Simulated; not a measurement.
# Zr2Lu2Cu2Te6, PBE: a self-consistent calculation at fixed positions

Program: an electronic-structure code (development build), plane waves with its own PAW datasets. The cell is a slab in vacuum. It was generated, and needn't be a real material.

## Input

Lengths are in Å, energies in eV and positions fractional. Keys for the starting density, mixing and convergence are left out.

```yaml
crystal:
  lattice:
    - [10.724619, 0.0, 0.0]
    - [-0.167377, 4.155612, 0.0]
    - [0.0, 0.0, 17.384226]
  atoms:
    - { symbol: Zr, position: [0.254721, 0.142609, 0.378302] }
    - { symbol: Zr, position: [0.776704, 0.571399, 0.408929] }
    - { symbol: Lu, position: [0.503145, 0.152273, 0.170209] }
    - { symbol: Lu, position: [0.015619, 0.148362, 0.163075] }
    - { symbol: Cu, position: [0.25649, 0.625585, 0.210952] }
    - { symbol: Cu, position: [0.736194, 0.691653, 0.115204] }
    - { symbol: Te, position: [0.453833, 0.639183, 0.267436] }
    - { symbol: Te, position: [0.985136, 0.698584, 0.053899] }
    - { symbol: Te, position: [0.557102, 0.626217, 0.072844] }
    - { symbol: Te, position: [0.018424, 0.629482, 0.254584] }
    - { symbol: Te, position: [0.256953, 0.080625, 0.101816] }
    - { symbol: Te, position: [0.751272, 0.146244, 0.223662] }
kpoints:
  mp_grid: { grid: [2, 4, 1], shift: [0.0, 0.0, 0.0] }
magnetization:
  spin_polarized: false
scf:
  occupations: { method: fermi_dirac }
  lower_state_search: "off"
hamiltonian:
  pseudopotentials: { kind: paw }
  xc: pbe
basis:
  ecutwfc: 420
```

## Result

- Free energy: -92955.9260 eV per cell, -7746.3272 eV per atom (its zero depends on the PAW datasets)
- Energy extrapolated to zero smearing: -92955.6270 eV per cell
- Valence electrons: 208
- k-points at the start of the run: 6
- Spin: not polarised

Electrons near each atom are the smooth valence density's integral over a sphere (radii in Å: Zr 1.40, Lu 1.40, Cu 1.40, Te 1.40). The spheres may overlap, only waves up to 11 Å⁻¹ are summed, and the values aren't ionic charges.

| Atom | Electrons |
|---|---|
| Zr 1 | 9.62 |
| Zr 2 | 9.62 |
| Lu 3 | 23.22 |
| Lu 4 | 23.26 |
| Cu 5 | 18.60 |
| Cu 6 | 18.88 |
| Te 7 | 14.33 |
| Te 8 | 14.18 |
| Te 9 | 14.62 |
| Te 10 | 14.32 |
| Te 11 | 14.17 |
| Te 12 | 14.16 |

Long-wave Fourier components of the smooth valence density, as its integral over the cell times exp(-iG·r), in electrons:

| h k l | d, Å | Re | Im |
|---|---|---|---|
| 0 0 1 | 17.384 | 67.1 | -156 |
| 1 0 0 | 10.716 | -0.02 | -1.41 |
| 1 0 1 | 9.122 | -6.02 | 6.71 |
| 1 0 -1 | 9.122 | 6.64 | 1.60 |
| 0 0 2 | 8.692 | -51.1 | -83.1 |
| 1 0 2 | 6.751 | 10.2 | 16.9 |
| 1 0 -2 | 6.751 | -0.62 | 12.3 |
| 0 0 3 | 5.795 | -53.7 | -17.2 |
| 2 0 0 | 5.358 | 11.6 | -3.78 |
| 2 0 1 | 5.120 | 23.7 | -22.3 |
| 2 0 -1 | 5.120 | 25.6 | -2.71 |
| 1 0 3 | 5.097 | 18.7 | -3.38 |
| 1 0 -3 | 5.097 | -12.4 | -1.78 |
| 2 0 2 | 4.561 | -24.9 | -28.0 |

This state isn't known to be the ground state.
